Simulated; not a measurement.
# PtNb3N, PBEsol with spin-orbit coupling: a self-consistent calculation at fixed positions

Program: an electronic-structure code (development build), plane waves with its own PAW datasets. The cell is a known structure type with other elements put in, then strained and with its atoms displaced. It was generated, and needn't be a real material.

## Input

Lengths are in Å, energies in eV and positions fractional. Keys for the starting density, mixing and convergence are left out.

```yaml
crystal:
  lattice:
    - [4.179224, 0.049731, -0.057249]
    - [0.049731, 4.106576, 0.099225]
    - [-0.057249, 0.099225, 4.053281]
  atoms:
    - { symbol: Pt, position: [0.973283, 0.985987, 0.916929] }
    - { symbol: Nb, position: [0.0207, 0.477504, 0.470745], spin: 1, spin_axis: [-0.01412, 0.02447, 0.9996] }
    - { symbol: Nb, position: [0.54262, 0.99666, 0.469941], spin: 1, spin_axis: [-0.01412, 0.02447, 0.9996] }
    - { symbol: Nb, position: [0.511051, 0.522331, 0.967912], spin: 1, spin_axis: [-0.01412, 0.02447, 0.9996] }
    - { symbol: "N", position: [0.463168, 0.469778, 0.503935] }
kpoints:
  mp_grid: { grid: [4, 5, 5], shift: [0.5, 0.0, 0.5] }
magnetization:
  noncollinear: true
  spin_orbit: true
scf:
  occupations: { method: methfessel_paxton, width: 0.1623 }
hamiltonian:
  pseudopotentials: { kind: paw_fr }
  xc: pbesol
basis:
  ecutwfc: 420
```

## Result

- Free energy: -26287.8077 eV per cell, -5257.5615 eV per atom (its zero depends on the PAW datasets)
- Energy extrapolated to zero smearing: -26287.8074 eV per cell
- Valence electrons: 62
- k-points at the start of the run: 100
- Spin: spinor wavefunctions, with every site's spin moment under 0.01 μB

Electrons near each atom are the smooth valence density's integral over a sphere (radii in Å: Pt 1.40, Nb 1.40, N 1.02). The spheres may overlap, only waves up to 11 Å⁻¹ are summed, and the values aren't ionic charges.

| Atom | Electrons |
|---|---|
| Pt 1 | 17.23 |
| Nb 2 | 11.99 |
| Nb 3 | 11.92 |
| Nb 4 | 11.95 |
| N 5 | 5.48 |

Long-wave Fourier components of the smooth valence density, as its integral over the cell times exp(-iG·r), in electrons:

| h k l | d, Å | Re | Im |
|---|---|---|---|
| 1 0 0 | 4.177 | 0.79 | 3.25 |
| 0 1 0 | 4.102 | 0.81 | 0.62 |
| 0 0 1 | 4.048 | -1.05 | 5.35 |
| 1 1 0 | 2.964 | 6.71 | 4.28 |
| 0 1 1 | 2.955 | 5.10 | 7.00 |
| 1 0 -1 | 2.950 | 6.37 | -1.91 |
| 1 -1 0 | 2.891 | 7.64 | 5.08 |
| 1 0 1 | 2.866 | 4.73 | 5.55 |
| 0 1 -1 | 2.813 | 6.46 | -0.66 |
| 1 -1 -1 | 2.416 | 19.1 | -9.11 |
| 1 1 1 | 2.409 | 18.6 | 5.46 |
| 1 1 -1 | 2.374 | 19.5 | -8.32 |
| 1 -1 1 | 2.294 | 17.7 | 4.78 |
| 2 0 0 | 2.088 | 19.8 | -0.39 |

This state isn't known to be the ground state.
